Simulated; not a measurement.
# Be4, r2SCAN: a self-consistent calculation at fixed positions

Program: an electronic-structure code (development build), plane waves with its own PAW datasets. The cell is a known structure type with other elements put in, then strained and with its atoms displaced. It was generated, and needn't be a real material.

## Input

Lengths are in Å, energies in eV and positions fractional. Keys for the starting density, mixing and convergence are left out.

```yaml
crystal:
  lattice:
    - [1.120924, 1.922464, -0.008285]
    - [-1.15209, 1.940458, -0.018901]
    - [0.034378, -0.050827, 7.244286]
  atoms:
    - { symbol: Be, position: [0.957131, 0.050129, 0.997677] }
    - { symbol: Be, position: [0.035344, 0.948078, 0.50156] }
    - { symbol: Be, position: [0.331824, 0.331931, 0.760538] }
    - { symbol: Be, position: [0.677375, 0.683398, 0.252299] }
kpoints:
  mp_grid: { grid: [9, 9, 3], shift: [0.0, 0.5, 0.5] }
magnetization:
  spin_polarized: false
scf:
  occupations: { method: fermi_dirac }
  lower_state_search: "off"
hamiltonian:
  pseudopotentials: { kind: paw }
  xc: r2scan
basis:
  ecutwfc: 500
```

## Result

- Free energy: -373.1116 eV per cell, -93.2779 eV per atom (its zero depends on the PAW datasets)
- Energy extrapolated to zero smearing: -373.1054 eV per cell
- Valence electrons: 8
- k-points at the start of the run: 122
- Spin: not polarised

Electrons near each atom are the smooth valence density's integral over a sphere (radii in Å: Be 1.31). The spheres may overlap, only waves up to 11 Å⁻¹ are summed, and the values aren't ionic charges.

| Atom | Electrons |
|---|---|
| Be 1 | 2.43 |
| Be 2 | 2.35 |
| Be 3 | 2.41 |
| Be 4 | 2.37 |

Long-wave Fourier components of the smooth valence density, as its integral over the cell times exp(-iG·r), in electrons:

| h k l | d, Å | Re | Im |
|---|---|---|---|
| 0 0 1 | 7.244 | 0.09 | 0.04 |
| 0 0 2 | 3.622 | 0.00 | 0.18 |
| 0 0 3 | 2.414 | -0.05 | 0.03 |
| 0 1 0 | 1.972 | 0.10 | -0.01 |
| 1 0 0 | 1.945 | 0.07 | 0.00 |
| 1 1 0 | 1.931 | 0.06 | 0.01 |
| 0 1 -1 | 1.911 | -0.03 | -0.02 |
| 0 1 1 | 1.896 | 0.03 | -0.02 |
| 1 1 1 | 1.859 | 0.02 | 0.01 |
| 0 0 4 | 1.811 | -0.14 | 0.01 |
| 0 1 -2 | 1.743 | -0.16 | -0.01 |
| 0 1 2 | 1.721 | -0.17 | 0.02 |
| 1 0 2 | 1.714 | -0.19 | 0.01 |
| 1 1 -2 | 1.714 | -0.20 | -0.01 |

This state isn't known to be the ground state.
